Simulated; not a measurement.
# Ir9Ti3, a composed functional: a self-consistent calculation at fixed positions

Program: an electronic-structure code (development build), plane waves with its own PAW datasets. The cell is a slab in vacuum. It was generated, and needn't be a real material.

## Input

Lengths are in Å, energies in eV and positions fractional. Keys for the starting density, mixing and convergence are left out.

```yaml
crystal:
  lattice:
    - [3.87076, 0.0, 0.0]
    - [0.034865, 3.777556, 0.0]
    - [0.0, 0.0, 26.57445914]
  atoms:
    - { symbol: Ir, position: [0.026727, 0.498349, 0.32137537] }
    - { symbol: Ir, position: [0.017516, 0.489375, 0.46710518] }
    - { symbol: Ir, position: [0.037918, 0.549736, 0.60604417] }
    - { symbol: Ir, position: [0.513225, 0.983788, 0.31985599] }
    - { symbol: Ir, position: [0.517597, 0.007354, 0.46095991] }
    - { symbol: Ir, position: [0.502828, 0.995228, 0.61026881] }
    - { symbol: Ir, position: [0.498485, 0.526892, 0.39189344] }
    - { symbol: Ir, position: [0.521361, 0.512807, 0.53565984] }
    - { symbol: Ir, position: [0.528199, 0.515727, 0.67918192] }
    - { symbol: Ti, position: [0.998035, 0.011891, 0.39323181] }
    - { symbol: Ti, position: [0.038085, 0.023673, 0.53644538] }
    - { symbol: Ti, position: [0.011944, 0.031283, 0.68014401] }
kpoints:
  mp_grid: { grid: [5, 5, 1], shift: [0.5, 0.5, 0.0] }
magnetization:
  spin_polarized: false
scf:
  occupations: { method: fermi_dirac }
  lower_state_search: "off"
hamiltonian:
  pseudopotentials: { kind: paw }
  xc:
    exchange: { pbe: { weight: 1.0, kappa: 1.248, mu: 0.2616 } }
    correlation: { pbe: { weight: 1.0, beta: 0.0838 } }
efield:
  axis: 3
  dipole_correction: true
basis:
  ecutwfc: 420
```

## Result

- Free energy: -115562.1135 eV per cell, -9630.1761 eV per atom (its zero depends on the PAW datasets)
- Energy extrapolated to zero smearing: -115561.9439 eV per cell
- Valence electrons: 189
- k-points at the start of the run: 13
- Spin: not polarised

Electrons near each atom are the smooth valence density's integral over a sphere (radii in Å: Ir 1.40, Ti 1.40). The spheres may overlap, only waves up to 11 Å⁻¹ are summed, and the values aren't ionic charges.

| Atom | Electrons |
|---|---|
| Ir 1 | 15.97 |
| Ir 2 | 16.29 |
| Ir 3 | 16.32 |
| Ir 4 | 15.96 |
| Ir 5 | 16.30 |
| Ir 6 | 16.33 |
| Ir 7 | 16.27 |
| Ir 8 | 16.27 |
| Ir 9 | 16.02 |
| Ti 10 | 11.37 |
| Ti 11 | 11.41 |
| Ti 12 | 10.99 |

Long-wave Fourier components of the smooth valence density, as the integral over the cell of the density times exp(-iG·r), in electrons:

| h k l | d, Å | Re | Im |
|---|---|---|---|
| 0 0 1 | 26.575 | -136 | -2.38 |
| 0 0 2 | 13.287 | 29.4 | 1.13 |
| 0 0 3 | 8.858 | 37.6 | 2.16 |
| 0 0 4 | 6.644 | -27.5 | -2.39 |
| 0 0 5 | 5.315 | -13.3 | -2.50 |
| 0 0 6 | 4.429 | 24.3 | 8.48 |
| 1 0 0 | 3.871 | -11.0 | -2.62 |
| 1 0 1 | 3.830 | 6.99 | 0.85 |
| 1 0 -1 | 3.830 | 7.99 | 3.81 |
| 0 0 7 | 3.796 | 0.55 | -9.87 |
| 0 1 0 | 3.778 | -9.82 | 4.39 |
| 0 1 1 | 3.740 | 6.90 | -4.63 |
| 0 1 -1 | 3.740 | 7.77 | -1.09 |
| 1 0 2 | 3.716 | -1.36 | -0.95 |

This state isn't known to be the ground state.
